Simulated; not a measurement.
# TiSbNi, PBE with spin-orbit coupling: a self-consistent calculation at fixed positions

Program: an electronic-structure code (development build), plane waves with its own PAW datasets. The cell matches entry 1538125 of the Crystallography Open Database, at 1.005 times its volume per atom.

## Input

Lengths are in Å, energies in eV and positions fractional. Keys for the starting density, mixing and convergence are left out.

```yaml
crystal:
  lattice:
    - [0.0, 2.941157, 2.941157]
    - [2.941157, 0.0, 2.941157]
    - [2.941157, 2.941157, 0.0]
  atoms:
    - { symbol: Ti, position: [0.25, 0.25, 0.25] }
    - { symbol: Sb, position: [0.5, 0.5, 0.5] }
    - { symbol: Ni, position: [0.0, 0.0, 0.0] }
kpoints:
  mp_grid: { grid: [5, 5, 5], shift: [0.0, 0.0, 0.0] }
magnetization:
  noncollinear: true
  spin_orbit: true
scf:
  occupations: { method: fermi_dirac }
hamiltonian:
  pseudopotentials: { kind: paw_fr }
  xc: pbe
basis:
  ecutwfc: 420
```

## Result

- Free energy: -14826.4003 eV per cell, -4942.1334 eV per atom (its zero depends on the PAW datasets)
- Energy extrapolated to zero smearing: -14826.3710 eV per cell
- Valence electrons: 45
- k-points at the start of the run: 10
- Spin: spinor wavefunctions, with every site's spin moment under 0.01 μB

Electrons near each atom are the smooth valence density's integral over a sphere (radii in Å: Ti 1.40, Sb 1.40, Ni 1.38). The spheres may overlap, only waves up to 11 Å⁻¹ are summed, and the values aren't ionic charges.

| Atom | Electrons |
|---|---|
| Ti 1 | 11.50 |
| Sb 2 | 13.53 |
| Ni 3 | 17.67 |

Long-wave Fourier components of the smooth valence density, as its integral over the cell times exp(-iG·r), in electrons:

| h k l | d, Å | Re | Im |
|---|---|---|---|
| 0 0 1 | 3.396 | 4.60 | -8.00 |
| 0 1 0 | 3.396 | 4.60 | -8.00 |
| 1 0 0 | 3.396 | 4.60 | -8.00 |
| 1 1 1 | 3.396 | 4.60 | 8.00 |
| 0 1 1 | 2.941 | 15.0 | 0.00 |
| 1 0 1 | 2.941 | 15.0 | 0.00 |
| 1 1 0 | 2.941 | 15.0 | 0.00 |
| 0 1 -1 | 2.080 | 22.0 | 0.00 |
| 1 0 -1 | 2.080 | 22.0 | 0.00 |
| 1 1 2 | 2.080 | 22.0 | 0.00 |
| 1 -1 0 | 2.080 | 22.0 | 0.00 |
| 1 2 1 | 2.080 | 22.0 | 0.00 |
| 2 1 1 | 2.080 | 22.0 | 0.00 |
| 0 1 2 | 1.774 | 4.40 | 4.02 |

This state isn't known to be the ground state.
